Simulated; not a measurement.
# Pb2Mg4, PBE: a self-consistent calculation at fixed positions

Program: an electronic-structure code (development build), plane waves with its own PAW datasets. The cell is disordered. It was generated, and needn't be a real material.

## Input

Lengths are in Å, energies in eV and positions fractional. Keys for the starting density, mixing and convergence are left out.

```yaml
crystal:
  lattice:
    - [5.569172, -0.6655, -1.095616]
    - [0.190423, 5.685173, -0.698423]
    - [-0.078017, 0.403463, 5.744178]
  atoms:
    - { symbol: Pb, position: [0.297207, 0.568723, 0.710365] }
    - { symbol: Pb, position: [0.023595, 0.363319, 0.094241] }
    - { symbol: Mg, position: [0.802545, 0.842648, 0.939983] }
    - { symbol: Mg, position: [0.71496, 0.594034, 0.426507] }
    - { symbol: Mg, position: [0.070289, 0.046955, 0.560517] }
    - { symbol: Mg, position: [0.356204, 0.937424, 0.160276] }
kpoints:
  mp_grid: { grid: [3, 3, 3], shift: [0.5, 0.5, 0.0] }
magnetization:
  spin_polarized: false
scf:
  occupations: { method: fermi_dirac }
  lower_state_search: "off"
hamiltonian:
  pseudopotentials: { kind: paw }
  xc: pbe
basis:
  ecutwfc: 420
```

## Result

- Free energy: -31507.1451 eV per cell, -5251.1909 eV per atom (its zero depends on the PAW datasets)
- Energy extrapolated to zero smearing: -31507.0882 eV per cell
- Valence electrons: 68
- k-points at the start of the run: 14
- Spin: not polarised

Electrons near each atom are the smooth valence density's integral over a sphere (radii in Å: Pb 1.40, Mg 1.40). The spheres may overlap, only waves up to 11 Å⁻¹ are summed, and the values aren't ionic charges.

| Atom | Electrons |
|---|---|
| Pb 1 | 12.02 |
| Pb 2 | 12.02 |
| Mg 3 | 8.80 |
| Mg 4 | 8.76 |
| Mg 5 | 8.76 |
| Mg 6 | 8.77 |

Long-wave Fourier components of the smooth valence density, as the integral over the cell of the density times exp(-iG·r), in electrons:

| h k l | d, Å | Re | Im |
|---|---|---|---|
| 0 1 0 | 5.708 | -3.88 | 9.16 |
| 0 0 1 | 5.615 | 3.54 | -0.11 |
| 1 0 0 | 5.569 | 11.4 | -6.37 |
| 1 0 -1 | 4.467 | -1.59 | 0.81 |
| 0 1 -1 | 4.144 | 8.87 | 2.70 |
| 1 -1 0 | 4.139 | 7.99 | 9.42 |
| 0 1 1 | 3.875 | -1.13 | -4.70 |
| 1 1 0 | 3.849 | -4.78 | -12.9 |
| 1 0 1 | 3.585 | 7.03 | 1.64 |
| 1 -1 -1 | 3.526 | -2.17 | -0.58 |
| 1 1 -1 | 3.509 | 4.11 | -6.36 |
| 1 -1 1 | 3.166 | -20.7 | 18.3 |
| 1 1 1 | 2.921 | -29.9 | 17.2 |
| 0 2 0 | 2.854 | 13.9 | 2.67 |

This state isn't known to be the ground state.
